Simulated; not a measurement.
# Bi2Ag4, r2SCAN: a self-consistent calculation at fixed positions

Program: an electronic-structure code (development build), plane waves with its own PAW datasets. The cell is a known structure type with other elements put in, at an estimated volume, with no exact symmetry. It was generated, and needn't be a real material.

## Input

Lengths are in Å, energies in eV and positions fractional. Keys for the starting density, mixing and convergence are left out.

```yaml
crystal:
  lattice:
    - [-0.00126289, 5.66857983, 0.00268287]
    - [6.98734159, -2.83584724, -0.00746076]
    - [3.03076746, -0.00373291, -6.45988919]
  atoms:
    - { symbol: Bi, position: [0.861793, 0.651676, 0.627736] }
    - { symbol: Bi, position: [0.152423, 0.376994, 0.374511] }
    - { symbol: Ag, position: [0.139374, 0.334327, 0.831084] }
    - { symbol: Ag, position: [0.868491, 0.714985, 0.154741] }
    - { symbol: Ag, position: [0.517044, 0.035162, 0.712497] }
    - { symbol: Ag, position: [0.530721, 0.931989, 0.285161] }
kpoints:
  mp_grid: { grid: [4, 3, 3], shift: [0.5, 0.5, 0.0] }
magnetization:
  spin_polarized: false
scf:
  occupations: { method: fermi_dirac }
  lower_state_search: "off"
hamiltonian:
  pseudopotentials: { kind: paw }
  xc: r2scan
basis:
  ecutwfc: 500
```

## Result

- Free energy: -55231.1589 eV per cell, -9205.1931 eV per atom (its zero depends on the PAW datasets)
- Energy extrapolated to zero smearing: -55231.0904 eV per cell
- Valence electrons: 106
- k-points at the start of the run: 18
- Spin: not polarised

Electrons near each atom are the smooth valence density's integral over a sphere (radii in Å: Bi 1.40, Ag 1.40). The spheres may overlap, only waves up to 11 Å⁻¹ are summed, and the values aren't ionic charges.

| Atom | Electrons |
|---|---|
| Bi 1 | 12.60 |
| Bi 2 | 12.60 |
| Ag 3 | 17.79 |
| Ag 4 | 17.78 |
| Ag 5 | 17.74 |
| Ag 6 | 17.75 |

Long-wave Fourier components of the smooth valence density, as its integral over the cell times exp(-iG·r), in electrons:

| h k l | d, Å | Re | Im |
|---|---|---|---|
| 0 0 1 | 6.457 | -7.63 | 0.87 |
| 0 1 0 | 6.323 | 3.48 | 6.79 |
| 0 1 1 | 5.960 | 21.2 | -1.65 |
| 1 -1 0 | 5.173 | -9.95 | 9.82 |
| 1 0 0 | 5.173 | 3.59 | 3.73 |
| 1 -1 -1 | 4.433 | 8.54 | 2.82 |
| 1 0 1 | 4.429 | 17.5 | 0.54 |
| 0 1 -1 | 3.784 | -24.1 | 2.62 |
| 1 0 -1 | 3.734 | -0.65 | -0.33 |
| 1 -1 1 | 3.731 | 11.6 | -6.12 |
| 0 1 2 | 3.552 | 14.4 | -6.60 |
| 1 -2 -1 | 3.534 | -6.12 | 4.09 |
| 1 1 1 | 3.532 | 6.12 | -1.06 |
| 0 2 1 | 3.485 | -0.32 | 6.71 |

This state isn't known to be the ground state.
